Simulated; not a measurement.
# Li2Sb2O6, PBE: a self-consistent calculation at fixed positions

Program: an electronic-structure code (development build), plane waves with its own PAW datasets. The cell is a known structure type with other elements put in, then strained and with its atoms displaced. It was generated, and needn't be a real material.

## Input

Lengths are in Å, energies in eV and positions fractional. Keys for the starting density, mixing and convergence are left out.

```yaml
crystal:
  lattice:
    - [1.856482, -4.360212, 0.070346]
    - [1.81432, -1.7348, -3.949961]
    - [4.142149, 4.360315, -0.006422]
  atoms:
    - { symbol: Li, position: [0.727009, 0.637602, 0.081375] }
    - { symbol: Li, position: [0.269966, 0.354155, 0.926105] }
    - { symbol: Sb, position: [0.322272, 0.83705, 0.484608] }
    - { symbol: Sb, position: [0.6752, 0.155257, 0.513002] }
    - { symbol: O, position: [0.748241, 0.770194, 0.647109] }
    - { symbol: O, position: [0.132552, 0.098069, 0.654719] }
    - { symbol: O, position: [0.407299, 0.495664, 0.657541] }
    - { symbol: O, position: [0.245274, 0.223315, 0.350662] }
    - { symbol: O, position: [0.873235, 0.896339, 0.347973] }
    - { symbol: O, position: [0.566596, 0.520341, 0.335961] }
kpoints:
  mp_grid: { grid: [5, 5, 4], shift: [0.5, 0.0, 0.0] }
magnetization:
  spin_polarized: false
scf:
  occupations: { method: fermi_dirac }
  lower_state_search: "off"
hamiltonian:
  pseudopotentials: { kind: paw }
  xc: pbe
basis:
  ecutwfc: 420
```

## Result

- Free energy: -16770.0223 eV per cell, -1677.0022 eV per atom (its zero depends on the PAW datasets)
- Energy extrapolated to zero smearing: -16770.0223 eV per cell
- Valence electrons: 72
- k-points at the start of the run: 51
- Spin: not polarised

Electrons near each atom are the smooth valence density's integral over a sphere (radii in Å: Li 1.40, Sb 1.40, O 0.95). The spheres may overlap, only waves up to 11 Å⁻¹ are summed, and the values aren't ionic charges.

| Atom | Electrons |
|---|---|
| Li 1 | 2.74 |
| Li 2 | 2.71 |
| Sb 3 | 16.85 |
| Sb 4 | 16.39 |
| O 5 | 6.15 |
| O 6 | 6.08 |
| O 7 | 6.07 |
| O 8 | 6.14 |
| O 9 | 6.12 |
| O 10 | 6.06 |

Long-wave Fourier components of the smooth valence density, as its integral over the cell times exp(-iG·r), in electrons:

| h k l | d, Å | Re | Im |
|---|---|---|---|
| 0 0 1 | 5.363 | -39.0 | -0.38 |
| 1 0 -1 | 4.016 | 7.12 | 0.18 |
| 0 1 0 | 3.989 | 8.22 | 0.91 |
| 1 1 0 | 3.926 | 7.50 | 0.09 |
| 1 0 0 | 3.707 | -11.4 | -0.95 |
| 0 1 1 | 3.638 | -12.6 | -0.72 |
| 1 1 -1 | 3.623 | -11.2 | -0.10 |
| 0 1 -1 | 2.891 | -11.7 | -0.76 |
| 1 0 -2 | 2.877 | -10.7 | 0.12 |
| 1 1 1 | 2.850 | -10.5 | -0.70 |
| 0 0 2 | 2.682 | 8.42 | 0.02 |
| 1 0 1 | 2.556 | 9.01 | 0.56 |
| 1 1 -2 | 2.523 | 7.49 | 0.35 |
| 0 1 2 | 2.518 | 10.3 | 0.44 |

This state isn't known to be the ground state.
